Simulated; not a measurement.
# La3Mn, a composed functional: a self-consistent calculation at fixed positions

Program: an electronic-structure code (development build), plane waves with its own PAW datasets. The cell is a known structure type with other elements put in, at an estimated volume. It was generated, and needn't be a real material.

## Input

Lengths are in Å, energies in eV and positions fractional. Keys for the starting density, mixing and convergence are left out.

```yaml
crystal:
  lattice:
    - [4.87776, 0.0, 0.0]
    - [0.0, 4.87776, 0.0]
    - [0.0, 0.0, 4.87776]
  atoms:
    - { symbol: La, position: [0.0, 0.5, 0.5] }
    - { symbol: La, position: [0.5, 0.0, 0.5] }
    - { symbol: La, position: [0.5, 0.5, 0.0] }
    - { symbol: Mn, position: [0.0, 0.0, 0.0] }
kpoints:
  mp_grid: { grid: [4, 4, 4], shift: [0.5, 0.5, 0.5] }
magnetization:
  spin_polarized: false
scf:
  occupations: { method: fermi_dirac }
  lower_state_search: "off"
hamiltonian:
  pseudopotentials: { kind: paw }
  xc: { exchange: { slater: 0.73, b88: 0.27 }, correlation: pbesol }
basis:
  ecutwfc: 420
```

## Result

- Free energy: -22121.0664 eV per cell, -5530.2666 eV per atom (its zero depends on the PAW datasets)
- Energy extrapolated to zero smearing: -22120.9633 eV per cell
- Valence electrons: 48
- k-points at the start of the run: 4
- Spin: not polarised

Electrons near each atom are the smooth valence density's integral over a sphere (radii in Å: La 1.40, Mn 1.40). The spheres may overlap, only waves up to 11 Å⁻¹ are summed, and the values aren't ionic charges.

| Atom | Electrons |
|---|---|
| La 1 | 8.33 |
| La 2 | 8.33 |
| La 3 | 8.33 |
| Mn 4 | 14.06 |

Long-wave Fourier components of the smooth valence density, as its integral over the cell times exp(-iG·r), in electrons:

| h k l | d, Å | Re | Im |
|---|---|---|---|
| 0 0 1 | 4.878 | 5.71 | 0.00 |
| 0 1 0 | 4.878 | 5.71 | 0.00 |
| 1 0 0 | 4.878 | 5.71 | 0.00 |
| 0 1 1 | 3.449 | 6.34 | 0.00 |
| 0 1 -1 | 3.449 | 6.34 | 0.00 |
| 1 0 1 | 3.449 | 6.34 | 0.00 |
| 1 0 -1 | 3.449 | 6.34 | 0.00 |
| 1 1 0 | 3.449 | 6.34 | 0.00 |
| 1 -1 0 | 3.449 | 6.34 | 0.00 |
| 1 1 1 | 2.816 | 20.4 | 0.00 |
| 1 1 -1 | 2.816 | 20.4 | 0.00 |
| 1 -1 1 | 2.816 | 20.4 | 0.00 |
| 1 -1 -1 | 2.816 | 20.4 | 0.00 |
| 0 0 2 | 2.439 | 16.7 | 0.00 |

This state isn't known to be the ground state.
